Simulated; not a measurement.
# Sr2Cu3Se2O2, r2SCAN +U: a self-consistent calculation at fixed positions

Program: an electronic-structure code (development build), plane waves with its own PAW datasets. The cell is a slab in vacuum. It was generated, and needn't be a real material.

## Input

Lengths are in Å, energies in eV and positions fractional. Keys for the starting density, mixing and convergence are left out.

```yaml
crystal:
  lattice:
    - [3.910863, 0.0, 0.0]
    - [1.799055, -9.250502, 0.0]
    - [0.0, 0.0, 16.035971]
  atoms:
    - { symbol: Sr, position: [0.649372, 0.798261, 0.116792] }
    - { symbol: Sr, position: [0.33185, 0.144543, 0.164105] }
    - { symbol: Cu, position: [0.01714, 0.010125, 0.019981], spin: 1.0 }
    - { symbol: Se, position: [0.260902, 0.59128, 0.205362] }
    - { symbol: Se, position: [0.795771, 0.3215, 0.063083] }
    - { symbol: Cu, position: [0.291706, 0.477765, 0.082467], spin: 1.0 }
    - { symbol: Cu, position: [0.757113, 0.421451, 0.183583], spin: 1.0 }
    - { symbol: O, position: [0.016718, 0.945915, 0.143458] }
    - { symbol: O, position: [0.487847, 0.990458, 0.016901] }
kpoints:
  mp_grid: { grid: [5, 2, 1], shift: [0.5, 0.5, 0.0] }
magnetization:
  spin_polarized: true
scf:
  occupations: { method: gaussian, width: 0.018 }
hamiltonian:
  pseudopotentials: { kind: paw }
  xc: r2scan
  hubbard:
    projectors: all-electron-ortho-atomic
    sites: [{ species: Cu, l: d, u_eff: 6.22 }]
basis:
  ecutwfc: 500
```

## Result

- Free energy: -39097.7871 eV per cell, -4344.1986 eV per atom (its zero depends on the PAW datasets)
- Energy extrapolated to zero smearing: -39097.7870 eV per cell
- Valence electrons: 121
- k-points at the start of the run: 5
- Spin: collinear
- Total spin moment of the cell: about 1.0 μB

Electrons near each atom are the smooth valence density's integral over a sphere (radii in Å: Sr 1.40, Cu 1.40, Se 1.40, O 0.95). The spheres may overlap, only waves up to 11 Å⁻¹ are summed, and the values aren't ionic charges. The spin moments are the program's own, from other spheres that don't overlap.

| Atom | Electrons | Spin moment, μB |
|---|---|---|
| Sr 1 | 8.20 | 0.00 |
| Sr 2 | 8.07 | 0.00 |
| Cu 3 | 18.66 | 0.53 |
| Se 4 | 15.21 | 0.03 |
| Se 5 | 15.37 | 0.02 |
| Cu 6 | 18.82 | 0.01 |
| Cu 7 | 18.90 | 0.01 |
| O 8 | 5.66 | 0.15 |
| O 9 | 5.66 | 0.12 |

Long-wave Fourier components of the smooth valence density, as its integral over the cell times exp(-iG·r), in electrons:

| h k l | d, Å | Re | Im |
|---|---|---|---|
| 0 0 1 | 16.036 | 83.3 | -70.0 |
| 0 1 0 | 9.251 | -16.1 | -14.0 |
| 0 0 2 | 8.018 | 13.6 | -75.7 |
| 0 1 1 | 8.013 | -4.93 | 11.9 |
| 0 1 -1 | 8.013 | 5.45 | -38.1 |
| 0 1 2 | 6.059 | 17.1 | 10.8 |
| 0 1 -2 | 6.059 | 36.7 | -29.2 |
| 0 0 3 | 5.345 | -17.2 | -32.5 |
| 0 1 3 | 4.628 | 20.0 | -5.42 |
| 0 1 -3 | 4.628 | 41.2 | -1.19 |
| 0 2 0 | 4.625 | 41.7 | 16.4 |
| 0 2 1 | 4.444 | 37.8 | -3.20 |
| 0 2 -1 | 4.444 | 23.9 | 35.5 |
| 0 0 4 | 4.009 | 0.23 | -2.86 |

This state isn't known to be the ground state.
